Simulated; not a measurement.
# TlCl, PBEsol: a self-consistent calculation at fixed positions

Program: an electronic-structure code (development build), plane waves with its own PAW datasets. The cell matches entry 1011364 of the Crystallography Open Database, at 1.007 times its volume per atom.

## Input

Lengths are in Å, energies in eV and positions fractional. Keys for the starting density, mixing and convergence are left out.

```yaml
crystal:
  lattice:
    - [3.838989, 0.0, 0.0]
    - [0.0, 3.838989, 0.0]
    - [0.0, 0.0, 3.838989]
  atoms:
    - { symbol: Tl, position: [0.0, 0.0, 0.0] }
    - { symbol: Cl, position: [0.5, 0.5, 0.5] }
kpoints:
  mp_grid: { grid: [5, 5, 5], shift: [0.5, 0.5, 0.5] }
magnetization:
  spin_polarized: false
scf:
  occupations: { method: fermi_dirac, width: 0.022 }
  lower_state_search: "off"
hamiltonian:
  pseudopotentials: { kind: paw }
  xc: pbesol
basis:
  ecutwfc: 420
```

## Result

- Free energy: -12358.3131 eV per cell, -6179.1566 eV per atom (its zero depends on the PAW datasets)
- Energy extrapolated to zero smearing: -12358.3131 eV per cell
- Valence electrons: 20
- k-points at the start of the run: 10
- Spin: not polarised

Electrons near each atom are the smooth valence density's integral over a sphere (radii in Å: Tl 1.40, Cl 1.28). The spheres may overlap, only waves up to 11 Å⁻¹ are summed, and the values aren't ionic charges.

| Atom | Electrons |
|---|---|
| Tl 1 | 11.11 |
| Cl 2 | 6.13 |

Long-wave Fourier components of the smooth valence density, as its integral over the cell times exp(-iG·r), in electrons:

| h k l | d, Å | Re | Im |
|---|---|---|---|
| 0 0 1 | 3.839 | 3.89 | 0.00 |
| 0 1 0 | 3.839 | 3.89 | 0.00 |
| 1 0 0 | 3.839 | 3.89 | 0.00 |
| 0 1 1 | 2.715 | 9.16 | 0.00 |
| 0 1 -1 | 2.715 | 9.16 | 0.00 |
| 1 0 1 | 2.715 | 9.16 | 0.00 |
| 1 0 -1 | 2.715 | 9.16 | 0.00 |
| 1 1 0 | 2.715 | 9.16 | 0.00 |
| 1 -1 0 | 2.715 | 9.16 | 0.00 |
| 1 1 1 | 2.216 | 2.79 | 0.00 |
| 1 1 -1 | 2.216 | 2.79 | 0.00 |
| 1 -1 1 | 2.216 | 2.79 | 0.00 |
| 1 -1 -1 | 2.216 | 2.79 | 0.00 |
| 0 0 2 | 1.919 | 4.69 | 0.00 |

This state isn't known to be the ground state.
